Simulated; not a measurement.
# Br8Rb4I4Sb2Cl, r2SCAN: a self-consistent calculation at fixed positions

Program: an electronic-structure code (development build), plane waves with its own PAW datasets. The cell is a crystal's, with a point defect. It was generated, and needn't be a real material.

## Input

Lengths are in Å, energies in eV and positions fractional. Keys for the starting density, mixing and convergence are left out.

```yaml
crystal:
  lattice:
    - [0.051342, 8.851578, 9.531349]
    - [4.451845, -4.408994, 4.773947]
    - [4.435263, 4.426374, -4.742293]
  atoms:
    - { symbol: Br, position: [0.113597, 0.130919, 0.294483] }
    - { symbol: Br, position: [0.613928, 0.581854, 0.814406] }
    - { symbol: Br, position: [0.098763, 0.662958, 0.87559] }
    - { symbol: Br, position: [0.599969, 0.185025, 0.389075] }
    - { symbol: Br, position: [0.401289, 0.419767, 0.219175] }
    - { symbol: Br, position: [0.896724, 0.899769, 0.694118] }
    - { symbol: Br, position: [0.39749, 0.808199, 0.587256] }
    - { symbol: Br, position: [0.881621, 0.325094, 0.124854] }
    - { symbol: Rb, position: [0.130317, 0.658391, 0.383223] }
    - { symbol: Rb, position: [0.632392, 0.137521, 0.879286] }
    - { symbol: Rb, position: [0.377279, 0.859261, 0.149651] }
    - { symbol: Rb, position: [0.859934, 0.3693, 0.603479] }
    - { symbol: I, position: [0.171632, 0.193646, 0.843495] }
    - { symbol: I, position: [0.689848, 0.676501, 0.331948] }
    - { symbol: I, position: [0.327121, 0.332191, 0.672552] }
    - { symbol: I, position: [0.821564, 0.851117, 0.161804] }
    - { symbol: Sb, position: [0.984723, 0.013821, 0.00254] }
    - { symbol: Sb, position: [0.51097, 0.505201, 0.492315] }
    - { symbol: Cl, position: [0.759815, 0.225906, 0.247958] }
kpoints:
  mp_grid: { grid: [2, 3, 3], shift: [0.0, 0.0, 0.0] }
magnetization:
  spin_polarized: false
scf:
  occupations: { method: fermi_dirac }
  lower_state_search: "off"
hamiltonian:
  pseudopotentials: { kind: paw }
  xc: r2scan
basis:
  ecutwfc: 500
```

## Result

- Free energy: -79663.8206 eV per cell, -4192.8327 eV per atom (its zero depends on the PAW datasets)
- Energy extrapolated to zero smearing: -79663.7658 eV per cell
- Valence electrons: 197
- k-points at the start of the run: 10
- Spin: not polarised

Electrons near each atom are the smooth valence density's integral over a sphere (radii in Å: Br 1.40, Rb 1.40, I 1.40, Sb 1.40, Cl 1.28). The spheres may overlap, only waves up to 11 Å⁻¹ are summed, and the values aren't ionic charges.

| Atom | Electrons |
|---|---|
| Br 1 | 6.11 |
| Br 2 | 6.12 |
| Br 3 | 6.05 |
| Br 4 | 6.15 |
| Br 5 | 6.21 |
| Br 6 | 6.17 |
| Br 7 | 6.13 |
| Br 8 | 6.21 |
| Rb 9 | 7.42 |
| Rb 10 | 7.43 |
| Rb 11 | 7.42 |
| Rb 12 | 7.45 |
| I 13 | 15.01 |
| I 14 | 15.06 |
| I 15 | 15.02 |
| I 16 | 15.09 |
| Sb 17 | 12.97 |
| Sb 18 | 13.06 |
| Cl 19 | 6.35 |

Long-wave Fourier components of the smooth valence density, as its integral over the cell times exp(-iG·r), in electrons:

| h k l | d, Å | Re | Im |
|---|---|---|---|
| 1 0 0 | 12.972 | 0.49 | 11.4 |
| 0 1 0 | 7.334 | -1.63 | -8.30 |
| 0 0 1 | 7.321 | -1.22 | -9.49 |
| 1 1 0 | 6.521 | 12.1 | 2.42 |
| 2 0 0 | 6.486 | -8.88 | 2.31 |
| 0 1 -1 | 6.475 | 11.1 | 0.56 |
| 1 0 -1 | 6.474 | 0.65 | 0.32 |
| 1 0 1 | 6.281 | 66.4 | 2.34 |
| 1 -1 0 | 6.256 | 53.0 | 6.07 |
| 1 1 -1 | 5.973 | 1.92 | 10.4 |
| 1 -1 1 | 5.629 | 5.24 | 11.9 |
| 2 1 0 | 4.979 | -2.21 | 9.62 |
| 2 0 -1 | 4.942 | -4.09 | -7.10 |
| 2 0 1 | 4.771 | 3.28 | 6.07 |

This state isn't known to be the ground state.
